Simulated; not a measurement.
# Ni2HoSi2, r2SCAN +U: a self-consistent calculation at fixed positions

Program: an electronic-structure code (development build), plane waves with its own PAW datasets. The cell is strained, with displaced atoms. It was generated, and needn't be a real material.

## Input

Lengths are in Å, energies in eV and positions fractional. Keys for the starting density, mixing and convergence are left out.

```yaml
crystal:
  lattice:
    - [-0.033822, 3.837116, -0.036649]
    - [3.867736, -0.033822, -0.042607]
    - [1.968496, 1.945979, -4.667393]
  atoms:
    - { symbol: Ni, position: [0.729589, 0.247516, 0.5102] }
    - { symbol: Ni, position: [0.256527, 0.74569, 0.557438] }
    - { symbol: Ho, position: [0.051882, 0.950706, 0.979254] }
    - { symbol: Si, position: [0.425676, 0.364697, 0.232685] }
    - { symbol: Si, position: [0.590466, 0.599029, 0.772612] }
kpoints:
  mp_grid: { grid: [5, 5, 4], shift: [0.0, 0.5, 0.5] }
magnetization:
  spin_polarized: false
scf:
  occupations: { method: fermi_dirac }
hamiltonian:
  pseudopotentials: { kind: paw }
  xc: r2scan
  hubbard:
    projectors: all-electron-ortho-atomic
    sites:
      - { species: Ho, l: f, u_eff: 2.11 }
      - { species: Ni, l: d, u_eff: 3.36 }
basis:
  ecutwfc: 500
```

## Result

- Free energy: -24294.8090 eV per cell, -4858.9618 eV per atom (its zero depends on the PAW datasets)
- Energy extrapolated to zero smearing: -24294.7389 eV per cell
- Valence electrons: 65
- k-points at the start of the run: 50
- Spin: not polarised

Electrons near each atom are the smooth valence density's integral over a sphere (radii in Å: Ni 1.38, Ho 1.40, Si 1.40). The spheres may overlap, only waves up to 11 Å⁻¹ are summed, and the values aren't ionic charges.

| Atom | Electrons |
|---|---|
| Ni 1 | 18.29 |
| Ni 2 | 18.40 |
| Ho 3 | 19.14 |
| Si 4 | 3.96 |
| Si 5 | 4.48 |

Eigenvalues of the Hubbard occupation matrices (for one spin):

- Ni 1 3d: 0.88 0.89 0.90 0.91 0.92
- Ni 2 3d: 0.88 0.89 0.90 0.91 0.92
- Ho 3 4f: 0.02 0.18 0.99 0.99 0.99 1.00 1.00

Long-wave Fourier components of the smooth valence density, as the integral over the cell of the density times exp(-iG·r), in electrons:

| h k l | d, Å | Re | Im |
|---|---|---|---|
| 0 0 1 | 4.626 | -13.3 | 8.88 |
| 0 1 1 | 3.596 | 6.95 | 7.02 |
| 1 0 1 | 3.568 | 19.6 | -3.98 |
| 0 1 0 | 3.539 | 11.7 | 4.32 |
| 1 0 0 | 3.519 | 8.81 | -4.77 |
| 1 -1 0 | 2.748 | -14.3 | -8.36 |
| 1 1 1 | 2.699 | -11.1 | 5.25 |
| 0 1 2 | 2.438 | 16.6 | 3.45 |
| 1 0 2 | 2.427 | 3.57 | 2.60 |
| 0 1 -1 | 2.385 | 15.1 | 2.95 |
| 1 0 -1 | 2.381 | 8.81 | -5.32 |
| 1 -1 -1 | 2.365 | 31.5 | -2.16 |
| 1 1 2 | 2.362 | 31.5 | -5.15 |
| 1 -1 1 | 2.361 | 32.4 | -9.74 |

This state isn't known to be the ground state. Spin polarisation was switched off, and a magnetic state may lie much lower.
